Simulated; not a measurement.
# Mo2F2Co2, a composed functional: a self-consistent calculation at fixed positions

Program: an electronic-structure code (development build), plane waves with its own PAW datasets. The cell is a known structure type with other elements put in, at an estimated volume. It was generated, and needn't be a real material.

## Input

Lengths are in Å, energies in eV and positions fractional. Keys for the starting density, mixing and convergence are left out.

```yaml
crystal:
  lattice:
    - [4.44118, 0.0, 0.0]
    - [0.0, 4.279227, 0.0]
    - [0.0, 0.0, 7.49051]
  atoms:
    - { symbol: Mo, position: [0.0, 0.0, 0.5498] }
    - { symbol: Mo, position: [0.5, 0.5, 0.4502] }
    - { symbol: F, position: [0.0, 0.0, 0.0127] }
    - { symbol: F, position: [0.5, 0.5, 0.9873] }
    - { symbol: Co, position: [0.0, 0.5, 0.2725] }
    - { symbol: Co, position: [0.5, 0.0, 0.7275] }
kpoints:
  mp_grid: { grid: [2, 3, 1], shift: [0, 0, 0] }
magnetization:
  spin_polarized: false
scf:
  occupations: { method: fermi_dirac, width: 0.0665 }
hamiltonian:
  pseudopotentials: { kind: paw }
  xc: { exchange: pbe, correlation: pbe, exx: { coeff: 0.369 } }
basis:
  ecutwfc: 420
```

## Result

The hybrid ran on the mesh above. Its free energy and density were then corrected to a 4×4×3 mesh, by adding the change that a PBE run showed between the two meshes.

- Free energy: -21763.2058 eV per cell, -3627.2010 eV per atom (its zero depends on the PAW datasets)
- Valence electrons: 76
- k-points at the start of the run: 4
- Spin: not polarised

Electrons near each atom are the smooth valence density's integral over a sphere (radii in Å: Mo 1.40, F 0.96, Co 1.39). The spheres may overlap, only waves up to 11 Å⁻¹ are summed, and the values aren't ionic charges.

| Atom | Electrons |
|---|---|
| Mo 1 | 12.08 |
| Mo 2 | 12.08 |
| F 3 | 6.61 |
| F 4 | 6.61 |
| Co 5 | 15.97 |
| Co 6 | 15.97 |

Long-wave Fourier components of the smooth valence density, as its integral over the cell times exp(-iG·r), in electrons:

| h k l | d, Å | Re | Im |
|---|---|---|---|
| 0 0 1 | 7.490 | -14.4 | 0.00 |
| 1 0 1 | 3.820 | 0.00 | -22.7 |
| 1 0 -1 | 3.820 | 0.00 | 22.7 |
| 0 0 2 | 3.745 | 1.51 | 0.00 |
| 0 1 1 | 3.716 | 0.00 | 31.5 |
| 0 1 -1 | 3.716 | 0.00 | -31.5 |
| 1 1 0 | 3.082 | 1.18 | 0.00 |
| 1 -1 0 | 3.082 | 1.18 | 0.00 |
| 1 0 2 | 2.863 | 0.00 | -2.62 |
| 1 0 -2 | 2.863 | 0.00 | 2.62 |
| 1 1 1 | 2.850 | 0.92 | 0.00 |
| 1 1 -1 | 2.850 | 0.92 | 0.00 |
| 1 -1 1 | 2.850 | 0.92 | 0.00 |
| 1 -1 -1 | 2.850 | 0.92 | 0.00 |

This state isn't known to be the ground state.
